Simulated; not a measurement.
# FeC4H12, a composed functional: a self-consistent calculation at fixed positions

Program: an electronic-structure code (development build), plane waves with its own PAW datasets. The system is an isolated atom, molecule or cluster in a periodic box.

## Input

Lengths are in Å, energies in eV and positions fractional. Keys for the starting density, mixing and convergence are left out.

```yaml
crystal:
  lattice:
    - [15.108202, 0.0, 0.0]
    - [0.0, 15.108202, 0.0]
    - [0.0, 0.0, 15.108202]
  atoms:
    - { symbol: Fe, position: [0.5, 0.5, 0.5], spin: 4 }
    - { symbol: C, position: [0.627695359, 0.5, 0.5] }
    - { symbol: H, position: [0.651503619, 0.5, 0.568104676] }
    - { symbol: H, position: [0.651503619, 0.441019621, 0.465947662] }
    - { symbol: H, position: [0.651503619, 0.558980379, 0.465947662] }
    - { symbol: C, position: [0.5, 0.627695359, 0.5] }
    - { symbol: H, position: [0.5, 0.651503619, 0.568104676] }
    - { symbol: H, position: [0.558980379, 0.651503619, 0.465947662] }
    - { symbol: H, position: [0.441019621, 0.651503619, 0.465947662] }
    - { symbol: C, position: [0.372304641, 0.5, 0.5] }
    - { symbol: H, position: [0.348496381, 0.5, 0.568104676] }
    - { symbol: H, position: [0.348496381, 0.558980379, 0.465947662] }
    - { symbol: H, position: [0.348496381, 0.441019621, 0.465947662] }
    - { symbol: C, position: [0.5, 0.372304641, 0.5] }
    - { symbol: H, position: [0.5, 0.348496381, 0.568104676] }
    - { symbol: H, position: [0.441019621, 0.348496381, 0.465947662] }
    - { symbol: H, position: [0.558980379, 0.348496381, 0.465947662] }
kpoints:
  mp_grid: { grid: [1, 1, 1], shift: [0.0, 0.0, 0.0] }
magnetization:
  spin_polarized: true
scf:
  occupations: { method: fermi_dirac }
hamiltonian:
  pseudopotentials: { kind: paw }
  xc: { exchange: r2scan, correlation: pbesol }
basis:
  ecutwfc: 500
```

## Result

- Free energy: -5691.7950 eV per cell, -334.8115 eV per atom (its zero depends on the PAW datasets)
- Energy extrapolated to zero smearing: -5691.7762 eV per cell
- Valence electrons: 44
- k-points at the start of the run: 1
- Spin: collinear
- Total spin moment of the cell: about 4.0 μB

Electrons near each atom are the smooth valence density's integral over a sphere (radii in Å: Fe 1.40, C 1.06, H 0.66). The spheres may overlap, only waves up to 11 Å⁻¹ are summed, and the values aren't ionic charges. The spin moments are the program's own, from other spheres that don't overlap.

| Atom | Electrons | Spin moment, μB |
|---|---|---|
| Fe 1 | 16.09 | 3.36 |
| C 2 | 4.52 | -0.01 |
| H 3 | 0.87 | 0.01 |
| H 4 | 0.88 | 0.01 |
| H 5 | 0.88 | 0.01 |
| C 6 | 4.52 | -0.01 |
| H 7 | 0.87 | 0.01 |
| H 8 | 0.88 | 0.01 |
| H 9 | 0.88 | 0.01 |
| C 10 | 4.52 | -0.01 |
| H 11 | 0.87 | 0.01 |
| H 12 | 0.88 | 0.01 |
| H 13 | 0.88 | 0.01 |
| C 14 | 4.52 | -0.01 |
| H 15 | 0.87 | 0.01 |
| H 16 | 0.88 | 0.01 |
| H 17 | 0.88 | 0.01 |

Long-wave Fourier components of the smooth valence density, as its integral over the cell times exp(-iG·r), in electrons:

| h k l | d, Å | Re | Im |
|---|---|---|---|
| 0 0 1 | 15.108 | -42.7 | -0.04 |
| 0 1 0 | 15.108 | -38.0 | 0.00 |
| 1 0 0 | 15.108 | -38.0 | 0.00 |
| 0 1 1 | 10.683 | 37.0 | -0.02 |
| 0 1 -1 | 10.683 | 37.0 | 0.02 |
| 1 0 1 | 10.683 | 37.0 | -0.02 |
| 1 0 -1 | 10.683 | 37.0 | 0.02 |
| 1 1 0 | 10.683 | 32.5 | 0.00 |
| 1 -1 0 | 10.683 | 32.5 | 0.00 |
| 1 1 1 | 8.723 | -31.7 | 0.04 |
| 1 1 -1 | 8.723 | -31.7 | -0.04 |
| 1 -1 1 | 8.723 | -31.7 | 0.04 |
| 1 -1 -1 | 8.723 | -31.7 | -0.04 |
| 0 0 2 | 7.554 | 39.2 | 0.26 |

This state isn't known to be the ground state.
